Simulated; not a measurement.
# Cu2Si2Ho2Cs2I2Ag2Cl2, r2SCAN: a self-consistent calculation at fixed positions

Program: an electronic-structure code (development build), plane waves with its own PAW datasets. The cell is a stack of two films. It was generated, and needn't be a real material.

## Input

Lengths are in Å, energies in eV and positions fractional. Keys for the starting density, mixing and convergence are left out.

```yaml
crystal:
  lattice:
    - [7.850883, -0.043125, -0.008593]
    - [0.471339, 4.421446, -0.001875]
    - [-0.013047, -0.003679, 11.968391]
  atoms:
    - { symbol: Cu, position: [0.415899, 0.129948, 0.038412] }
    - { symbol: Cu, position: [0.928937, 0.838931, 0.099923] }
    - { symbol: Si, position: [0.007096, 0.31748, 0.166539] }
    - { symbol: Si, position: [0.540891, 0.064145, 0.211001] }
    - { symbol: Ho, position: [0.264851, 0.688602, 0.200582] }
    - { symbol: Ho, position: [0.689827, 0.502581, 0.071103] }
    - { symbol: Cs, position: [0.711925, 0.579051, 0.364387] }
    - { symbol: Cs, position: [0.239843, 0.064641, 0.751204] }
    - { symbol: I, position: [0.22431, 0.55288, 0.493254] }
    - { symbol: I, position: [0.734487, 0.084418, 0.60946] }
    - { symbol: Ag, position: [0.21383, 0.068413, 0.396385] }
    - { symbol: Ag, position: [0.724389, 0.592107, 0.722077] }
    - { symbol: Cl, position: [0.98368, 0.528672, 0.89891] }
    - { symbol: Cl, position: [0.480776, 0.557977, 0.862934] }
kpoints:
  mp_grid: { grid: [3, 4, 2], shift: [0.0, 0.5, 0.0] }
magnetization:
  spin_polarized: false
scf:
  occupations: { method: gaussian, width: 0.0391 }
  lower_state_search: standard
hamiltonian:
  pseudopotentials: { kind: paw }
  xc: r2scan
basis:
  ecutwfc: 500
```

## Result

- Free energy: -81004.9870 eV per cell, -5786.0705 eV per atom (its zero depends on the PAW datasets)
- Energy extrapolated to zero smearing: -81004.9509 eV per cell
- Valence electrons: 192
- k-points at the start of the run: 12
- Spin: not polarised

Electrons near each atom are the smooth valence density's integral over a sphere (radii in Å: Cu 1.40, Si 1.40, Ho 1.40, Cs 1.40, I 1.40, Ag 1.40, Cl 1.28). The spheres may overlap, only waves up to 11 Å⁻¹ are summed, and the values aren't ionic charges.

| Atom | Electrons |
|---|---|
| Cu 1 | 18.36 |
| Cu 2 | 18.54 |
| Si 3 | 3.24 |
| Si 4 | 3.29 |
| Ho 5 | 18.90 |
| Ho 6 | 18.95 |
| Cs 7 | 6.73 |
| Cs 8 | 6.71 |
| I 9 | 15.27 |
| I 10 | 15.22 |
| Ag 11 | 18.23 |
| Ag 12 | 18.09 |
| Cl 13 | 6.18 |
| Cl 14 | 6.24 |

Long-wave Fourier components of the smooth valence density, as its integral over the cell times exp(-iG·r), in electrons:

| h k l | d, Å | Re | Im |
|---|---|---|---|
| 0 0 1 | 11.968 | 17.9 | -22.5 |
| 1 0 0 | 7.811 | -7.17 | -1.75 |
| 1 0 -1 | 6.548 | 22.6 | 23.0 |
| 1 0 1 | 6.535 | -41.8 | 10.5 |
| 0 0 2 | 5.984 | 12.8 | -38.5 |
| 1 0 -2 | 4.755 | -37.7 | -8.14 |
| 1 0 2 | 4.746 | 32.9 | -4.90 |
| 0 1 0 | 4.424 | -11.0 | 17.4 |
| 0 1 -1 | 4.150 | -19.0 | 16.2 |
| 0 1 1 | 4.149 | 3.37 | -0.28 |
| 1 1 0 | 4.027 | -0.04 | -4.61 |
| 0 0 3 | 3.990 | -1.05 | -48.0 |
| 2 0 0 | 3.906 | -55.1 | -0.46 |
| 1 1 -1 | 3.819 | -14.9 | 13.2 |

This state isn't known to be the ground state.
